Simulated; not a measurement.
# RbFTb2Ru2As2O2, PBE: a self-consistent calculation at fixed positions

Program: an electronic-structure code (development build), plane waves with its own PAW datasets. The cell is a stack of two films. It was generated, and needn't be a real material.

## Input

Lengths are in Å, energies in eV and positions fractional. Keys for the starting density, mixing and convergence are left out.

```yaml
crystal:
  lattice:
    - [4.003171, 0.006625, -0.003323]
    - [0.006625, 4.009876, -0.003305]
    - [-0.009655, -0.009602, 11.732167]
  atoms:
    - { symbol: Rb, position: [0.540889, 0.21196, 0.117657] }
    - { symbol: F, position: [0.053838, 0.693409, 0.11303] }
    - { symbol: Tb, position: [0.639337, 0.804624, 0.787813] }
    - { symbol: Tb, position: [0.144662, 0.29446, 0.604003] }
    - { symbol: Ru, position: [0.14072, 0.799557, 0.346511] }
    - { symbol: Ru, position: [0.632213, 0.312022, 0.348754] }
    - { symbol: As, position: [0.668452, 0.801741, 0.464826] }
    - { symbol: As, position: [0.148228, 0.322273, 0.935742] }
    - { symbol: O, position: [0.162908, 0.790856, 0.693395] }
    - { symbol: O, position: [0.64742, 0.286129, 0.689309] }
kpoints:
  mp_grid: { grid: [5, 5, 2], shift: [0.5, 0.0, 0.5] }
magnetization:
  spin_polarized: false
scf:
  occupations: { method: fermi_dirac }
  lower_state_search: "off"
hamiltonian:
  pseudopotentials: { kind: paw }
  xc: pbe
basis:
  ecutwfc: 420
```

## Result

- Free energy: -46561.6456 eV per cell, -4656.1646 eV per atom (its zero depends on the PAW datasets)
- Energy extrapolated to zero smearing: -46560.8359 eV per cell
- Valence electrons: 128
- k-points at the start of the run: 25
- Spin: not polarised

Electrons near each atom are the smooth valence density's integral over a sphere (radii in Å: Rb 1.40, F 0.96, Tb 1.40, Ru 1.40, As 1.40, O 0.95). The spheres may overlap, only waves up to 11 Å⁻¹ are summed, and the values aren't ionic charges.

| Atom | Electrons |
|---|---|
| Rb 1 | 7.59 |
| F 2 | 6.62 |
| Tb 3 | 16.92 |
| Tb 4 | 16.99 |
| Ru 5 | 15.02 |
| Ru 6 | 15.11 |
| As 7 | 14.48 |
| As 8 | 13.76 |
| O 9 | 5.69 |
| O 10 | 5.69 |

Long-wave Fourier components of the smooth valence density, as its integral over the cell times exp(-iG·r), in electrons:

| h k l | d, Å | Re | Im |
|---|---|---|---|
| 0 0 1 | 11.732 | -21.5 | 6.90 |
| 0 0 2 | 5.866 | -4.98 | 12.0 |
| 0 1 0 | 4.010 | -2.13 | 0.85 |
| 1 0 0 | 4.003 | 0.45 | -0.83 |
| 0 0 3 | 3.911 | 16.3 | -14.5 |
| 0 1 -1 | 3.796 | -6.72 | -6.84 |
| 0 1 1 | 3.792 | -1.86 | -5.41 |
| 1 0 -1 | 3.791 | 2.51 | -7.87 |
| 1 0 1 | 3.787 | 5.92 | -7.42 |
| 0 1 -2 | 3.313 | 8.94 | -14.5 |
| 1 0 -2 | 3.309 | 21.5 | 1.57 |
| 0 1 2 | 3.308 | -18.7 | -7.78 |
| 1 0 2 | 3.304 | -2.76 | -17.8 |
| 0 0 4 | 2.933 | -20.5 | -2.85 |

This state isn't known to be the ground state.
